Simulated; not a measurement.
# BaTiO3, r2SCAN +U: a self-consistent calculation at fixed positions

Program: an electronic-structure code (development build), plane waves with its own PAW datasets. The cell matches entry 9014627 of the Crystallography Open Database, at 0.964 times its volume per atom.

## Input

Lengths are in Å, energies in eV and positions fractional. Keys for the starting density, mixing and convergence are left out.

```yaml
crystal:
  lattice:
    - [-3.93198077, 0.0, 0.0]
    - [0.0, -2.80086707, 2.8104486]
    - [0.0, 2.80086707, 2.8104486]
  atoms:
    - { symbol: Ba, position: [0.0, 0.0, 0.0] }
    - { symbol: Ti, position: [0.5, 0.5143, 0.5143] }
    - { symbol: O, position: [0.0, 0.489, 0.489] }
    - { symbol: O, position: [0.5, 0.99223, 0.50443] }
    - { symbol: O, position: [0.5, 0.50443, 0.99223] }
kpoints:
  mp_grid: { grid: [5, 5, 5], shift: [0.0, 0.0, 0.0] }
magnetization:
  spin_polarized: false
scf:
  occupations: { method: tetrahedron }
  lower_state_search: "off"
hamiltonian:
  pseudopotentials: { kind: paw }
  xc: r2scan
  hubbard:
    projectors: atomic
    sites: [{ species: Ti, l: d, u: 7.77, j: 0.7 }]
basis:
  ecutwfc: 500
```

## Result

- Free energy: -10175.9145 eV per cell, -2035.1829 eV per atom (its zero depends on the PAW datasets)
- Valence electrons: 40
- k-points at the start of the run: 27
- Spin: not polarised

Electrons near each atom are the smooth valence density's integral over a sphere (radii in Å: Ba 1.40, Ti 1.40, O 0.95). The spheres may overlap, only waves up to 11 Å⁻¹ are summed, and the values aren't ionic charges.

| Atom | Electrons |
|---|---|
| Ba 1 | 7.47 |
| Ti 2 | 11.79 |
| O 3 | 5.80 |
| O 4 | 5.80 |
| O 5 | 5.80 |

Eigenvalues of the Hubbard occupation matrices (for one spin):

- Ti 2 3d: 0.25 0.25 0.25 0.50 0.50

Long-wave Fourier components of the smooth valence density, as its integral over the cell times exp(-iG·r), in electrons:

| h k l | d, Å | Re | Im |
|---|---|---|---|
| 0 0 1 | 3.968 | -8.40 | 0.81 |
| 0 1 0 | 3.968 | -8.40 | 0.81 |
| 1 0 0 | 3.932 | -8.43 | 0.00 |
| 0 1 1 | 2.810 | 5.19 | -0.81 |
| 0 1 -1 | 2.801 | 5.33 | 0.00 |
| 1 0 1 | 2.793 | 5.27 | -1.25 |
| 1 0 -1 | 2.793 | 5.27 | 1.25 |
| 1 1 0 | 2.793 | 5.27 | -1.25 |
| 1 -1 0 | 2.793 | 5.27 | 1.25 |
| 1 1 1 | 2.286 | 7.14 | 1.67 |
| 1 -1 -1 | 2.286 | 7.14 | -1.67 |
| 1 1 -1 | 2.281 | 7.03 | 0.00 |
| 1 -1 1 | 2.281 | 7.03 | 0.00 |
| 0 0 2 | 1.984 | 14.6 | -0.28 |

This state isn't known to be the ground state.
